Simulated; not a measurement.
# As2CaCd2, a composed functional: a self-consistent calculation at fixed positions

Program: an electronic-structure code (development build), plane waves with its own PAW datasets. The cell is a known structure type with other elements put in, at an estimated volume. It was generated, and needn't be a real material.

## Input

Lengths are in Å, energies in eV and positions fractional. Keys for the starting density, mixing and convergence are left out.

```yaml
crystal:
  lattice:
    - [4.402451, 0.0, 0.0]
    - [-2.201226, 3.812637, 0.0]
    - [0.0, 0.0, 7.414989]
  atoms:
    - { symbol: As, position: [0.3333, 0.6667, 0.2583] }
    - { symbol: As, position: [0.6667, 0.3333, 0.7417] }
    - { symbol: Ca, position: [0.0, 0.0, 0.0] }
    - { symbol: Cd, position: [0.3333, 0.6667, 0.6303] }
    - { symbol: Cd, position: [0.6667, 0.3333, 0.3697] }
kpoints:
  mp_grid: { grid: [5, 5, 3], shift: [0.0, 0.0, 0.0] }
magnetization:
  spin_polarized: false
scf:
  occupations: { method: fermi_dirac }
  lower_state_search: "off"
hamiltonian:
  pseudopotentials: { kind: paw }
  xc: { exchange: { rpbe: 0.52, pbe: 0.48 }, correlation: pbe }
basis:
  ecutwfc: 420
```

## Result

- Free energy: -28057.6960 eV per cell, -5611.5392 eV per atom (its zero depends on the PAW datasets)
- Energy extrapolated to zero smearing: -28057.6928 eV per cell
- Valence electrons: 80
- k-points at the start of the run: 24
- Spin: not polarised

Electrons near each atom are the smooth valence density's integral over a sphere (radii in Å: As 1.40, Ca 1.40, Cd 1.40). The spheres may overlap, only waves up to 11 Å⁻¹ are summed, and the values aren't ionic charges.

| Atom | Electrons |
|---|---|
| As 1 | 14.15 |
| As 2 | 14.15 |
| Ca 3 | 8.35 |
| Cd 4 | 18.79 |
| Cd 5 | 18.79 |

Long-wave Fourier components of the smooth valence density, as its integral over the cell times exp(-iG·r), in electrons:

| h k l | d, Å | Re | Im |
|---|---|---|---|
| 0 0 1 | 7.415 | -18.0 | 0.00 |
| 0 1 0 | 3.813 | -20.4 | 0.00 |
| 1 0 0 | 3.813 | -20.4 | 0.00 |
| 1 -1 0 | 3.813 | -20.4 | 0.00 |
| 0 0 2 | 3.708 | -18.3 | 0.00 |
| 0 1 1 | 3.391 | 17.1 | 0.00 |
| 0 1 -1 | 3.391 | 16.0 | 0.00 |
| 1 0 1 | 3.391 | 16.0 | 0.00 |
| 1 0 -1 | 3.391 | 17.1 | 0.00 |
| 1 -1 1 | 3.391 | 17.1 | 0.00 |
| 1 -1 -1 | 3.391 | 16.0 | 0.00 |
| 0 1 2 | 2.658 | 34.7 | 0.00 |
| 0 1 -2 | 2.658 | -4.61 | 0.00 |
| 1 0 2 | 2.658 | -4.61 | 0.00 |

This state isn't known to be the ground state.
